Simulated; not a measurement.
# Ru2F6, PBE with spin-orbit coupling: a self-consistent calculation at fixed positions

Program: an electronic-structure code (development build), plane waves with its own PAW datasets. The cell matches entry 2310598 of the Crystallography Open Database, at 1.013 times its volume per atom.

## Input

Lengths are in Å, energies in eV and positions fractional. Keys for the starting density, mixing and convergence are left out.

```yaml
crystal:
  lattice:
    - [2.290774, -1.623753, -4.123451]
    - [0.0, 2.807892, -4.123451]
    - [3.141256, 1.623753, 4.123451]
  atoms:
    - { symbol: Ru, position: [0.0, 0.0, 0.0], spin: 2, spin_axis: [0.57828, 0.29892, 0.7591] }
    - { symbol: Ru, position: [0.5, 0.5, 0.5], spin: 2, spin_axis: [0.57828, 0.29892, 0.7591] }
    - { symbol: F, position: [0.9, 0.6, 0.75] }
    - { symbol: F, position: [0.25, 0.9, 0.75] }
    - { symbol: F, position: [0.6, 0.25, 0.75] }
    - { symbol: F, position: [0.1, 0.4, 0.25] }
    - { symbol: F, position: [0.75, 0.1, 0.25] }
    - { symbol: F, position: [0.4, 0.75, 0.25] }
kpoints:
  mp_grid: { grid: [5, 5, 4], shift: [0.5, 0.5, 0.5] }
magnetization:
  noncollinear: true
  spin_orbit: true
scf:
  occupations: { method: fermi_dirac }
hamiltonian:
  pseudopotentials: { kind: paw_fr }
  xc: pbe
basis:
  ecutwfc: 420
```

## Result

- Free energy: -16606.7451 eV per cell, -2075.8431 eV per atom (its zero depends on the PAW datasets)
- Energy extrapolated to zero smearing: -16606.6665 eV per cell
- Valence electrons: 74
- k-points at the start of the run: 30
- Spin: spinor wavefunctions
- Total spin moment of the cell: about (1.6, 0.8, 0.6) μB

Electrons near each atom are the smooth valence density's integral over a sphere (radii in Å: Ru 1.40, F 0.96). The spheres may overlap, only waves up to 11 Å⁻¹ are summed, and the values aren't ionic charges. The spin moments are the program's own, under a smooth weight round each atom that overlaps its neighbours', so an atom can show some of a neighbour's spin and they needn't add up to the total.

| Atom | Electrons | Spin moment (x, y, z), μB |
|---|---|---|
| Ru 1 | 15.42 | 0.56, 0.29, 0.20 |
| Ru 2 | 15.42 | 0.56, 0.29, 0.20 |
| F 3 | 6.73 | 0.10, 0.05, 0.04 |
| F 4 | 6.73 | 0.11, 0.05, 0.04 |
| F 5 | 6.73 | 0.10, 0.06, 0.04 |
| F 6 | 6.73 | 0.10, 0.05, 0.04 |
| F 7 | 6.73 | 0.11, 0.05, 0.04 |
| F 8 | 6.73 | 0.10, 0.06, 0.04 |

Long-wave Fourier components of the smooth valence density, as its integral over the cell times exp(-iG·r), in electrons:

| h k l | d, Å | Re | Im |
|---|---|---|---|
| 1 1 0 | 3.663 | 24.0 | 0.00 |
| 0 1 -1 | 3.663 | 24.0 | 0.00 |
| 1 0 -1 | 3.663 | 24.0 | 0.00 |
| 0 1 1 | 2.698 | 15.4 | 0.00 |
| 1 0 1 | 2.698 | 15.4 | 0.00 |
| 1 1 -2 | 2.698 | 15.4 | 0.00 |
| 1 -1 0 | 2.494 | 1.51 | 0.00 |
| 1 2 -1 | 2.494 | 1.50 | 0.00 |
| 2 1 -1 | 2.494 | 1.50 | 0.00 |
| 0 0 2 | 2.303 | -12.7 | 0.00 |
| 1 -1 1 | 2.193 | 22.3 | 0.00 |
| 1 -1 -1 | 2.193 | -22.3 | 0.00 |
| 1 2 0 | 2.193 | 22.3 | 0.00 |
| 2 1 0 | 2.193 | -22.3 | 0.00 |

This state isn't known to be the ground state.
